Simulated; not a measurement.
# LaMg3, PBE: a self-consistent calculation at fixed positions

Program: an electronic-structure code (development build), plane waves with its own PAW datasets. The cell is a known structure type with other elements put in, at an estimated volume. It was generated, and needn't be a real material.

## Input

Lengths are in Å, energies in eV and positions fractional. Keys for the starting density, mixing and convergence are left out.

```yaml
crystal:
  lattice:
    - [0.0, 3.74738, 3.74738]
    - [3.74738, 0.0, 3.74738]
    - [3.74738, 3.74738, 0.0]
  atoms:
    - { symbol: La, position: [0.0, 0.0, 0.0] }
    - { symbol: Mg, position: [0.5, 0.5, 0.5] }
    - { symbol: Mg, position: [0.25, 0.25, 0.25] }
    - { symbol: Mg, position: [0.75, 0.75, 0.75] }
kpoints:
  mp_grid: { grid: [4, 4, 4], shift: [0.0, 0.0, 0.0] }
magnetization:
  spin_polarized: false
scf:
  occupations: { method: fermi_dirac }
  lower_state_search: "off"
hamiltonian:
  pseudopotentials: { kind: paw }
  xc: pbe
basis:
  ecutwfc: 420
```

## Result

- Free energy: -12022.0638 eV per cell, -3005.5160 eV per atom (its zero depends on the PAW datasets)
- Energy extrapolated to zero smearing: -12022.0364 eV per cell
- Valence electrons: 41
- k-points at the start of the run: 8
- Spin: not polarised

Electrons near each atom are the smooth valence density's integral over a sphere (radii in Å: La 1.40, Mg 1.40). The spheres may overlap, only waves up to 11 Å⁻¹ are summed, and the values aren't ionic charges.

| Atom | Electrons |
|---|---|
| La 1 | 8.26 |
| Mg 2 | 8.85 |
| Mg 3 | 8.94 |
| Mg 4 | 8.94 |

Long-wave Fourier components of the smooth valence density, as its integral over the cell times exp(-iG·r), in electrons:

| h k l | d, Å | Re | Im |
|---|---|---|---|
| 0 0 1 | 4.327 | -1.79 | 0.00 |
| 0 1 0 | 4.327 | -1.79 | 0.00 |
| 1 0 0 | 4.327 | -1.79 | 0.00 |
| 1 1 1 | 4.327 | -1.79 | 0.00 |
| 0 1 1 | 3.747 | -2.32 | 0.00 |
| 1 0 1 | 3.747 | -2.32 | 0.00 |
| 1 1 0 | 3.747 | -2.32 | 0.00 |
| 0 1 -1 | 2.650 | 23.1 | 0.00 |
| 1 0 -1 | 2.650 | 23.1 | 0.00 |
| 1 1 2 | 2.650 | 23.1 | 0.00 |
| 1 2 1 | 2.650 | 23.1 | 0.00 |
| 1 -1 0 | 2.650 | 23.1 | 0.00 |
| 2 1 1 | 2.650 | 23.1 | 0.00 |
| 0 1 2 | 2.260 | -3.97 | 0.00 |

This state isn't known to be the ground state.
